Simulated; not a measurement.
# O, r2SCAN: a self-consistent calculation at fixed positions

Program: an electronic-structure code (development build), plane waves with its own PAW datasets. The system is an isolated atom, molecule or cluster in a periodic box.

## Input

Lengths are in Å, energies in eV and positions fractional. Keys for the starting density, mixing and convergence are left out.

```yaml
crystal:
  lattice:
    - [9.783323, 0.0, 0.0]
    - [0.0, 10.761542, 0.0]
    - [0.0, 0.0, 9.566571]
  atoms:
    - { symbol: O, position: [0.138202, 0.364256, 0.356069] }
kpoints:
  mp_grid: { grid: [1, 1, 1], shift: [0.0, 0.0, 0.0] }
magnetization:
  spin_polarized: false
scf:
  occupations: { method: fermi_dirac }
  lower_state_search: "off"
hamiltonian:
  pseudopotentials: { kind: paw }
  xc: r2scan
basis:
  ecutwfc: 500
```

## Result

- Free energy: -560.6442 eV per cell, -560.6442 eV per atom (its zero depends on the PAW datasets)
- Energy extrapolated to zero smearing: -560.4533 eV per cell
- Valence electrons: 6
- k-points at the start of the run: 1
- Spin: not polarised

Electrons near each atom are the smooth valence density's integral over a sphere (radii in Å: O 0.95). The spheres may overlap, only waves up to 11 Å⁻¹ are summed, and the values aren't ionic charges.

| Atom | Electrons |
|---|---|
| O 1 | 5.02 |

Long-wave Fourier components of the smooth valence density, as its integral over the cell times exp(-iG·r), in electrons:

| h k l | d, Å | Re | Im |
|---|---|---|---|
| 0 1 0 | 10.761 | -3.83 | -4.38 |
| 1 0 0 | 9.783 | 3.74 | -4.41 |
| 0 0 1 | 9.567 | -3.57 | -4.54 |
| 1 1 0 | 7.239 | -5.61 | 0.09 |
| 1 -1 0 | 7.239 | 0.84 | 5.55 |
| 0 1 1 | 7.150 | -1.04 | 5.51 |
| 0 1 -1 | 7.150 | 5.60 | -0.29 |
| 1 0 1 | 6.840 | -5.57 | -0.20 |
| 1 0 -1 | 6.840 | 1.12 | 5.46 |
| 1 1 1 | 5.773 | 3.41 | 4.20 |
| 1 1 -1 | 5.773 | 3.28 | -4.30 |
| 1 -1 1 | 5.773 | 3.70 | -3.94 |
| 1 -1 -1 | 5.773 | -4.70 | -2.67 |
| 0 2 0 | 5.381 | -0.72 | 5.28 |

This state isn't known to be the ground state.
